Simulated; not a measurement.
# Mn12Y, a composed functional: a self-consistent calculation at fixed positions

Program: an electronic-structure code (development build), plane waves with its own PAW datasets. The cell is disordered. It was generated, and needn't be a real material.

## Input

Lengths are in Å, energies in eV and positions fractional. Keys for the starting density, mixing and convergence are left out.

```yaml
crystal:
  lattice:
    - [6.060389, -0.511587, -0.099662]
    - [0.062097, 5.724408, 0.314012]
    - [-0.068215, 0.665713, 5.201619]
  atoms:
    - { symbol: Mn, position: [0.388782, 0.740389, 0.353233] }
    - { symbol: Mn, position: [0.132391, 0.352681, 0.519354] }
    - { symbol: Mn, position: [0.282999, 0.28198, 0.949051] }
    - { symbol: Mn, position: [0.754683, 0.658044, 0.852926] }
    - { symbol: "Y", position: [0.566398, 0.352309, 0.587949] }
    - { symbol: Mn, position: [0.114206, 0.600714, 0.050161] }
    - { symbol: Mn, position: [0.799239, 0.04945, 0.901831] }
    - { symbol: Mn, position: [0.377611, 0.926528, 0.775712] }
    - { symbol: Mn, position: [0.768368, 0.718123, 0.285881] }
    - { symbol: Mn, position: [0.644308, 0.304325, 0.122379] }
    - { symbol: Mn, position: [0.843922, 0.067341, 0.45848] }
    - { symbol: Mn, position: [0.095414, 0.962929, 0.184711] }
    - { symbol: Mn, position: [0.066691, 0.733798, 0.59808] }
kpoints:
  mp_grid: { grid: [3, 3, 4], shift: [0.5, 0.0, 0.5] }
magnetization:
  spin_polarized: false
scf:
  occupations: { method: fermi_dirac }
  lower_state_search: "off"
hamiltonian:
  pseudopotentials: { kind: paw }
  xc: { exchange: { b88: 0.24, pbe: 0.76 }, correlation: vwn5 }
basis:
  ecutwfc: 420
```

## Result

- Free energy: -51012.4700 eV per cell, -3924.0362 eV per atom (its zero depends on the PAW datasets)
- Energy extrapolated to zero smearing: -51012.0699 eV per cell
- Valence electrons: 191
- k-points at the start of the run: 18
- Spin: not polarised

Electrons near each atom are the smooth valence density's integral over a sphere (radii in Å: Mn 1.40, Y 1.40). The spheres may overlap, only waves up to 11 Å⁻¹ are summed, and the values aren't ionic charges.

| Atom | Electrons |
|---|---|
| Mn 1 | 14.78 |
| Mn 2 | 14.68 |
| Mn 3 | 14.92 |
| Mn 4 | 15.01 |
| Y 5 | 9.60 |
| Mn 6 | 14.89 |
| Mn 7 | 14.99 |
| Mn 8 | 14.53 |
| Mn 9 | 15.06 |
| Mn 10 | 14.93 |
| Mn 11 | 15.09 |
| Mn 12 | 15.23 |
| Mn 13 | 15.20 |

Long-wave Fourier components of the smooth valence density, as its integral over the cell times exp(-iG·r), in electrons:

| h k l | d, Å | Re | Im |
|---|---|---|---|
| 1 0 0 | 6.064 | 17.1 | 2.00 |
| 0 1 0 | 5.626 | 6.61 | 15.0 |
| 0 0 1 | 5.156 | 5.95 | -3.15 |
| 1 -1 0 | 4.272 | 4.38 | -4.60 |
| 0 1 1 | 4.192 | 6.20 | -5.57 |
| 1 1 0 | 3.991 | 6.15 | 18.7 |
| 1 0 -1 | 3.981 | -10.3 | 8.92 |
| 1 0 1 | 3.877 | -1.96 | -1.94 |
| 1 -1 -1 | 3.572 | 1.50 | -11.3 |
| 0 1 -1 | 3.502 | -6.56 | -10.5 |
| 1 1 1 | 3.337 | -11.8 | -14.2 |
| 1 -1 1 | 3.065 | 5.46 | -23.6 |
| 2 0 0 | 3.032 | -28.5 | -8.72 |
| 1 1 -1 | 3.002 | -5.51 | 26.8 |

This state isn't known to be the ground state.
